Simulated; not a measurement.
# Fe2TeBGd, r2SCAN: a self-consistent calculation at fixed positions

Program: an electronic-structure code (development build), plane waves with its own PAW datasets. The cell is a crystal's, with a point defect. It was generated, and needn't be a real material.

## Input

Lengths are in Å, energies in eV and positions fractional. Keys for the starting density, mixing and convergence are left out.

```yaml
crystal:
  lattice:
    - [-0.005942, 4.067529, -0.000629]
    - [4.083686, -0.005942, 0.008015]
    - [2.028164, 2.031634, -5.432784]
  atoms:
    - { symbol: Fe, position: [0.724813, 0.260847, 0.546876] }
    - { symbol: Fe, position: [0.235799, 0.695971, 0.521995] }
    - { symbol: Te, position: [0.33232, 0.390461, 0.251507] }
    - { symbol: B, position: [0.585985, 0.659025, 0.744707] }
    - { symbol: Gd, position: [0.994181, 0.027531, 0.973401] }
kpoints:
  mp_grid: { grid: [5, 5, 4], shift: [0.5, 0.0, 0.5] }
magnetization:
  spin_polarized: false
scf:
  occupations: { method: gaussian, width: 0.1292 }
  lower_state_search: standard
hamiltonian:
  pseudopotentials: { kind: paw }
  xc: r2scan
basis:
  ecutwfc: 500
```

## Result

- Free energy: -25459.9985 eV per cell, -5091.9997 eV per atom (its zero depends on the PAW datasets)
- Energy extrapolated to zero smearing: -25459.9656 eV per cell
- Valence electrons: 69
- k-points at the start of the run: 50
- Spin: not polarised

Electrons near each atom are the smooth valence density's integral over a sphere (radii in Å: Fe 1.40, Te 1.40, B 1.15, Gd 1.40). The spheres may overlap, only waves up to 11 Å⁻¹ are summed, and the values aren't ionic charges.

| Atom | Electrons |
|---|---|
| Fe 1 | 15.71 |
| Fe 2 | 15.79 |
| Te 3 | 14.40 |
| B 4 | 2.44 |
| Gd 5 | 15.82 |

Long-wave Fourier components of the smooth valence density, as its integral over the cell times exp(-iG·r), in electrons:

| h k l | d, Å | Re | Im |
|---|---|---|---|
| 0 0 1 | 5.436 | -13.6 | -2.20 |
| 0 1 0 | 3.828 | -2.50 | -8.45 |
| 0 1 1 | 3.818 | 11.2 | 7.00 |
| 1 0 1 | 3.810 | 0.57 | 6.65 |
| 1 0 0 | 3.809 | 4.52 | -8.44 |
| 1 -1 0 | 2.886 | -2.27 | 6.24 |
| 1 1 1 | 2.878 | -1.38 | 0.91 |
| 0 0 2 | 2.718 | 18.6 | -5.71 |
| 0 1 -1 | 2.716 | 18.1 | -8.30 |
| 1 0 2 | 2.706 | 16.8 | 9.50 |
| 1 0 -1 | 2.705 | 19.9 | -3.67 |
| 0 1 2 | 2.705 | 9.47 | 8.20 |
| 1 -1 1 | 2.552 | 30.6 | -8.08 |
| 1 1 0 | 2.546 | 27.2 | 11.0 |

This state isn't known to be the ground state.
